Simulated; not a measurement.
# GdS, a composed functional: a self-consistent calculation at fixed positions

Program: an electronic-structure code (development build), plane waves with its own PAW datasets. The cell is a known structure type with other elements put in, at an estimated volume. It was generated, and needn't be a real material.

## Input

Lengths are in Å, energies in eV and positions fractional. Keys for the starting density, mixing and convergence are left out.

```yaml
crystal:
  lattice:
    - [0.0, 3.027676, 3.027676]
    - [3.027676, 0.0, 3.027676]
    - [3.027676, 3.027676, 0.0]
  atoms:
    - { symbol: Gd, position: [0.0, 0.0, 0.0], spin: 7.0 }
    - { symbol: S, position: [0.5, 0.5, 0.5] }
kpoints:
  mp_grid: { grid: [5, 5, 5], shift: [0, 0, 0] }
magnetization:
  spin_polarized: true
scf:
  occupations: { method: methfessel_paxton, width: 0.0327 }
hamiltonian:
  pseudopotentials: { kind: paw }
  xc: { exchange: pbesol, correlation: pbesol, exx: { coeff: 0.349 } }
basis:
  ecutwfc: 420
```

## Result

- Free energy: -10166.5403 eV per cell, -5083.2702 eV per atom (its zero depends on the PAW datasets)
- Energy extrapolated to zero smearing: -10166.5403 eV per cell
- Valence electrons: 24
- k-points at the start of the run: 10
- Spin: collinear
- Total spin moment of the cell: about 6.8 μB

Electrons near each atom are the smooth valence density's integral over a sphere (radii in Å: Gd 1.40, S 1.32). The spheres may overlap, only waves up to 11 Å⁻¹ are summed, and the values aren't ionic charges. The spin moments are the program's own, from other spheres that don't overlap.

| Atom | Electrons | Spin moment, μB |
|---|---|---|
| Gd 1 | 15.47 | 6.98 |
| S 2 | 5.30 | -0.07 |

Long-wave Fourier components of the smooth valence density, as its integral over the cell times exp(-iG·r), in electrons:

| h k l | d, Å | Re | Im |
|---|---|---|---|
| 0 0 1 | 3.496 | 8.26 | 0.00 |
| 0 1 0 | 3.496 | 8.26 | 0.00 |
| 1 0 0 | 3.496 | 8.26 | 0.00 |
| 1 1 1 | 3.496 | 8.26 | 0.00 |
| 0 1 1 | 3.028 | 13.0 | 0.00 |
| 1 0 1 | 3.028 | 13.0 | 0.00 |
| 1 1 0 | 3.028 | 13.0 | 0.00 |
| 0 1 -1 | 2.141 | 8.24 | 0.00 |
| 1 0 -1 | 2.141 | 8.24 | 0.00 |
| 1 1 2 | 2.141 | 8.24 | 0.00 |
| 1 2 1 | 2.141 | 8.24 | 0.00 |
| 1 -1 0 | 2.141 | 8.24 | 0.00 |
| 2 1 1 | 2.141 | 8.24 | 0.00 |
| 0 1 2 | 1.826 | 5.21 | 0.00 |

A later search on this cell and these settings reached a state 36 meV per atom lower, so the state above isn't the ground state.
